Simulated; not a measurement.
# Cr3P3Ti3MgCl2O2H4, PBE: a self-consistent calculation at fixed positions

Program: an electronic-structure code (development build), plane waves with its own PAW datasets. The cell is a stack of two films. It was generated, and needn't be a real material.

## Input

Lengths are in Å, energies in eV and positions fractional. Keys for the starting density, mixing and convergence are left out.

```yaml
crystal:
  lattice:
    - [3.396541, 0.00539, 0.005526]
    - [0.272336, -5.926427, -0.001062]
    - [0.018486, 0.002936, 11.344603]
  atoms:
    - { symbol: Cr, position: [0.540968, 0.836718, 0.36534] }
    - { symbol: Cr, position: [0.55328, 0.856205, 0.126523] }
    - { symbol: Cr, position: [0.554869, 0.231133, 0.241006] }
    - { symbol: P, position: [0.563235, 0.482004, 0.401989] }
    - { symbol: P, position: [0.54549, 0.473571, 0.080939] }
    - { symbol: Ti, position: [0.047879, 0.170354, 0.045332] }
    - { symbol: Ti, position: [0.049363, 0.181907, 0.440634] }
    - { symbol: Ti, position: [0.068979, 0.566693, 0.243294] }
    - { symbol: P, position: [0.068818, 0.964647, 0.23938] }
    - { symbol: Mg, position: [0.589195, 0.501484, 0.738662] }
    - { symbol: Cl, position: [0.075299, 0.697592, 0.859707] }
    - { symbol: Cl, position: [0.118063, 0.282127, 0.630275] }
    - { symbol: O, position: [0.650997, 0.216293, 0.860079] }
    - { symbol: O, position: [0.540407, 0.756823, 0.632938] }
    - { symbol: H, position: [0.506301, 0.198533, 0.927685] }
    - { symbol: H, position: [0.797812, 0.045062, 0.856989] }
    - { symbol: H, position: [0.66797, 0.775814, 0.559726] }
    - { symbol: H, position: [0.404748, 0.908488, 0.636604] }
kpoints:
  mp_grid: { grid: [5, 3, 2], shift: [0.0, 0.0, 0.5] }
magnetization:
  spin_polarized: false
scf:
  occupations: { method: fermi_dirac }
  lower_state_search: "off"
hamiltonian:
  pseudopotentials: { kind: paw }
  xc: pbe
basis:
  ecutwfc: 420
```

## Result

- Free energy: -25186.9694 eV per cell, -1399.2761 eV per atom (its zero depends on the PAW datasets)
- Energy extrapolated to zero smearing: -25186.7934 eV per cell
- Valence electrons: 133
- k-points at the start of the run: 15
- Spin: not polarised

Electrons near each atom are the smooth valence density's integral over a sphere (radii in Å: Cr 1.40, P 1.39, Ti 1.40, Mg 1.40, Cl 1.28, O 0.95, H 0.66). The spheres may overlap, only waves up to 11 Å⁻¹ are summed, and the values aren't ionic charges.

| Atom | Electrons |
|---|---|
| Cr 1 | 13.90 |
| Cr 2 | 13.96 |
| Cr 3 | 14.11 |
| P 4 | 5.10 |
| P 5 | 4.94 |
| Ti 6 | 11.08 |
| Ti 7 | 11.14 |
| Ti 8 | 11.40 |
| P 9 | 5.70 |
| Mg 10 | 9.36 |
| Cl 11 | 6.27 |
| Cl 12 | 6.39 |
| O 13 | 5.96 |
| O 14 | 6.05 |
| H 15 | 1.24 |
| H 16 | 0.75 |
| H 17 | 1.12 |
| H 18 | 0.98 |

Long-wave Fourier components of the smooth valence density, as its integral over the cell times exp(-iG·r), in electrons:

| h k l | d, Å | Re | Im |
|---|---|---|---|
| 0 0 1 | 11.345 | 1.41 | -31.3 |
| 0 1 0 | 5.927 | 2.87 | -5.99 |
| 0 0 2 | 5.672 | -19.6 | -2.40 |
| 0 1 -1 | 5.254 | 1.75 | 10.9 |
| 0 1 1 | 5.252 | 3.21 | -16.0 |
| 0 1 -2 | 4.099 | 13.1 | -8.15 |
| 0 1 2 | 4.097 | 16.9 | -7.31 |
| 0 0 3 | 3.781 | 0.95 | -6.78 |
| 1 0 0 | 3.393 | -17.1 | 6.96 |
| 1 0 1 | 3.254 | -0.26 | 6.72 |
| 1 0 -1 | 3.248 | 3.96 | -1.57 |
| 0 1 -3 | 3.189 | -5.37 | 8.05 |
| 0 1 3 | 3.187 | 2.55 | -2.79 |
| 1 1 0 | 3.003 | -5.10 | -15.3 |

This state isn't known to be the ground state.
